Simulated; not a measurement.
# BaNb6S8, r2SCAN: a self-consistent calculation at fixed positions

Program: an electronic-structure code (development build), plane waves with its own PAW datasets. The cell is a known structure type with other elements put in, at an estimated volume. It was generated, and needn't be a real material.

## Input

Lengths are in Å, energies in eV and positions fractional. Keys for the starting density, mixing and convergence are left out.

```yaml
crystal:
  lattice:
    - [6.742983, 0.0, 0.0]
    - [0.169222, 6.740862, 0.0]
    - [0.169222, 0.16502, 6.738842]
  atoms:
    - { symbol: Ba, position: [0.0, 0.0, 0.0] }
    - { symbol: Nb, position: [0.23479, 0.56589, 0.41741] }
    - { symbol: Nb, position: [0.41741, 0.23479, 0.56589] }
    - { symbol: Nb, position: [0.56589, 0.41741, 0.23479] }
    - { symbol: Nb, position: [0.76521, 0.43411, 0.58259] }
    - { symbol: Nb, position: [0.58259, 0.76521, 0.43411] }
    - { symbol: Nb, position: [0.43411, 0.58259, 0.76521] }
    - { symbol: S, position: [0.1233, 0.3907, 0.7365] }
    - { symbol: S, position: [0.7365, 0.1233, 0.3907] }
    - { symbol: S, position: [0.3907, 0.7365, 0.1233] }
    - { symbol: S, position: [0.8767, 0.6093, 0.2635] }
    - { symbol: S, position: [0.2635, 0.8767, 0.6093] }
    - { symbol: S, position: [0.6093, 0.2635, 0.8767] }
    - { symbol: S, position: [0.2512, 0.2512, 0.2512] }
    - { symbol: S, position: [0.7488, 0.7488, 0.7488] }
kpoints:
  mp_grid: { grid: [3, 3, 3], shift: [0.0, 0.0, 0.0] }
magnetization:
  spin_polarized: false
scf:
  occupations: { method: gaussian, width: 0.0117 }
  lower_state_search: "off"
hamiltonian:
  pseudopotentials: { kind: paw }
  xc: r2scan
basis:
  ecutwfc: 500
```

## Result

- Free energy: -40609.8926 eV per cell, -2707.3262 eV per atom (its zero depends on the PAW datasets)
- Energy extrapolated to zero smearing: -40609.8921 eV per cell
- Valence electrons: 136
- k-points at the start of the run: 6
- Spin: not polarised

Electrons near each atom are the smooth valence density's integral over a sphere (radii in Å: Ba 1.40, Nb 1.40, S 1.32). The spheres may overlap, only waves up to 11 Å⁻¹ are summed, and the values aren't ionic charges.

| Atom | Electrons |
|---|---|
| Ba 1 | 7.35 |
| Nb 2 | 11.71 |
| Nb 3 | 11.71 |
| Nb 4 | 11.71 |
| Nb 5 | 11.71 |
| Nb 6 | 11.71 |
| Nb 7 | 11.71 |
| S 8 | 5.53 |
| S 9 | 5.53 |
| S 10 | 5.53 |
| S 11 | 5.53 |
| S 12 | 5.53 |
| S 13 | 5.53 |
| S 14 | 5.61 |
| S 15 | 5.61 |

Long-wave Fourier components of the smooth valence density, as its integral over the cell times exp(-iG·r), in electrons:

| h k l | d, Å | Re | Im |
|---|---|---|---|
| 0 0 1 | 6.739 | -31.8 | 0.00 |
| 0 1 0 | 6.739 | -31.8 | 0.00 |
| 1 0 0 | 6.739 | -31.8 | 0.00 |
| 0 1 1 | 4.824 | 14.8 | 0.00 |
| 1 0 1 | 4.824 | 14.8 | 0.00 |
| 1 1 0 | 4.824 | 14.8 | 0.00 |
| 1 -1 0 | 4.708 | 12.8 | 0.00 |
| 0 1 -1 | 4.708 | 12.8 | 0.00 |
| 1 0 -1 | 4.708 | 12.8 | 0.00 |
| 1 1 1 | 3.990 | 15.3 | 0.00 |
| 1 1 -1 | 3.859 | 7.65 | 0.00 |
| 1 -1 1 | 3.859 | 7.65 | 0.00 |
| 1 -1 -1 | 3.859 | 7.65 | 0.00 |
| 0 0 2 | 3.369 | -3.77 | 0.00 |

This state isn't known to be the ground state.
